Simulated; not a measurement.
# ScTa3B, revPBE: a self-consistent calculation at fixed positions

Program: an electronic-structure code (development build), plane waves with its own PAW datasets. The cell is a known structure type with other elements put in, at an estimated volume. It was generated, and needn't be a real material.

## Input

Lengths are in Å, energies in eV and positions fractional. Keys for the starting density, mixing and convergence are left out.

```yaml
crystal:
  lattice:
    - [4.314503, 0.0, 0.0]
    - [0.0, 4.314503, 0.0]
    - [0.0, 0.0, 4.314503]
  atoms:
    - { symbol: Sc, position: [0.0, 0.0, 0.0] }
    - { symbol: Ta, position: [0.0, 0.5, 0.5] }
    - { symbol: Ta, position: [0.5, 0.0, 0.5] }
    - { symbol: Ta, position: [0.5, 0.5, 0.0] }
    - { symbol: B, position: [0.5, 0.5, 0.5] }
kpoints:
  mp_grid: { grid: [4, 4, 4], shift: [0.5, 0.5, 0.5] }
magnetization:
  spin_polarized: false
scf:
  occupations: { method: gaussian, width: 0.0534 }
  lower_state_search: "off"
hamiltonian:
  pseudopotentials: { kind: paw }
  xc: revpbe
basis:
  ecutwfc: 420
```

## Result

- Free energy: -32118.5601 eV per cell, -6423.7120 eV per atom (its zero depends on the PAW datasets)
- Energy extrapolated to zero smearing: -32118.5533 eV per cell
- Valence electrons: 53
- k-points at the start of the run: 4
- Spin: not polarised

Electrons near each atom are the smooth valence density's integral over a sphere (radii in Å: Sc 1.40, Ta 1.40, B 1.15). The spheres may overlap, only waves up to 11 Å⁻¹ are summed, and the values aren't ionic charges.

| Atom | Electrons |
|---|---|
| Sc 1 | 9.76 |
| Ta 2 | 11.42 |
| Ta 3 | 11.42 |
| Ta 4 | 11.42 |
| B 5 | 3.72 |

Long-wave Fourier components of the smooth valence density, as its integral over the cell times exp(-iG·r), in electrons:

| h k l | d, Å | Re | Im |
|---|---|---|---|
| 0 0 1 | 4.314 | -3.18 | 0.00 |
| 0 1 0 | 4.314 | -3.18 | 0.00 |
| 1 0 0 | 4.314 | -3.18 | 0.00 |
| 0 1 1 | 3.051 | 1.35 | 0.00 |
| 0 1 -1 | 3.051 | 1.35 | 0.00 |
| 1 0 1 | 3.051 | 1.35 | 0.00 |
| 1 0 -1 | 3.051 | 1.35 | 0.00 |
| 1 1 0 | 3.051 | 1.35 | 0.00 |
| 1 -1 0 | 3.051 | 1.35 | 0.00 |
| 1 1 1 | 2.491 | 19.5 | 0.00 |
| 1 1 -1 | 2.491 | 19.5 | 0.00 |
| 1 -1 1 | 2.491 | 19.5 | 0.00 |
| 1 -1 -1 | 2.491 | 19.5 | 0.00 |
| 0 0 2 | 2.157 | 17.1 | 0.00 |

This state isn't known to be the ground state.
